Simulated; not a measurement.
# Cs2O4H6, r2SCAN: a self-consistent calculation at fixed positions

Program: an electronic-structure code (development build), plane waves with its own PAW datasets. The cell is strained, with displaced atoms. It was generated, and needn't be a real material.

## Input

Lengths are in Å, energies in eV and positions fractional. Keys for the starting density, mixing and convergence are left out.

```yaml
crystal:
  lattice:
    - [-3.9e-05, 4.398348, -0.000587]
    - [4.398676, -3.9e-05, 0.000644]
    - [2.198182, 2.200191, -7.763468]
  atoms:
    - { symbol: Cs, position: [0.866153, 0.126065, 0.753749] }
    - { symbol: Cs, position: [0.124868, 0.874871, 0.252255] }
    - { symbol: O, position: [0.705172, 0.459212, 0.090428] }
    - { symbol: O, position: [0.457683, 0.708949, 0.59027] }
    - { symbol: O, position: [0.294723, 0.537791, 0.912066] }
    - { symbol: O, position: [0.542379, 0.303981, 0.411834] }
    - { symbol: H, position: [0.626717, 0.368564, 0.250192] }
    - { symbol: H, position: [0.379705, 0.634479, 0.744283] }
    - { symbol: H, position: [0.498435, 0.502271, 0.001588] }
    - { symbol: H, position: [0.501007, 0.993196, 0.500442] }
    - { symbol: H, position: [0.997793, 0.502869, 0.997528] }
    - { symbol: H, position: [0.491808, 0.496779, 0.500716] }
kpoints:
  mp_grid: { grid: [4, 4, 3], shift: [0.5, 0.5, 0.0] }
magnetization:
  spin_polarized: false
scf:
  occupations: { method: fermi_dirac }
  lower_state_search: "off"
hamiltonian:
  pseudopotentials: { kind: paw }
  xc: r2scan
basis:
  ecutwfc: 500
```

## Result

- Free energy: -13745.1775 eV per cell, -1145.4315 eV per atom (its zero depends on the PAW datasets)
- Energy extrapolated to zero smearing: -13745.1775 eV per cell
- Valence electrons: 48
- k-points at the start of the run: 24
- Spin: not polarised

Electrons near each atom are the smooth valence density's integral over a sphere (radii in Å: Cs 1.40, O 0.95, H 0.66). The spheres may overlap, only waves up to 11 Å⁻¹ are summed, and the values aren't ionic charges.

| Atom | Electrons |
|---|---|
| Cs 1 | 6.69 |
| Cs 2 | 6.69 |
| O 3 | 5.78 |
| O 4 | 5.80 |
| O 5 | 5.76 |
| O 6 | 5.77 |
| H 7 | 0.75 |
| H 8 | 0.76 |
| H 9 | 0.67 |
| H 10 | 0.66 |
| H 11 | 0.67 |
| H 12 | 0.69 |

Long-wave Fourier components of the smooth valence density, as its integral over the cell times exp(-iG·r), in electrons:

| h k l | d, Å | Re | Im |
|---|---|---|---|
| 0 0 1 | 7.763 | 0.06 | -0.01 |
| 0 1 0 | 4.232 | -8.77 | 0.04 |
| 1 0 1 | 4.232 | 8.28 | -0.13 |
| 0 1 1 | 4.232 | -8.18 | -0.03 |
| 1 0 0 | 4.231 | -8.75 | 0.17 |
| 0 0 2 | 3.882 | 1.40 | 0.17 |
| 0 1 -1 | 3.352 | -4.75 | -0.47 |
| 1 0 2 | 3.352 | -4.48 | 0.04 |
| 0 1 2 | 3.351 | -4.49 | -0.12 |
| 1 0 -1 | 3.351 | 4.92 | 0.27 |
| 1 -1 0 | 3.110 | 0.39 | 0.03 |
| 1 1 1 | 3.110 | -0.42 | -0.02 |
| 1 -1 1 | 2.888 | -15.9 | -0.22 |
| 1 1 0 | 2.887 | 15.7 | -0.03 |

This state isn't known to be the ground state.
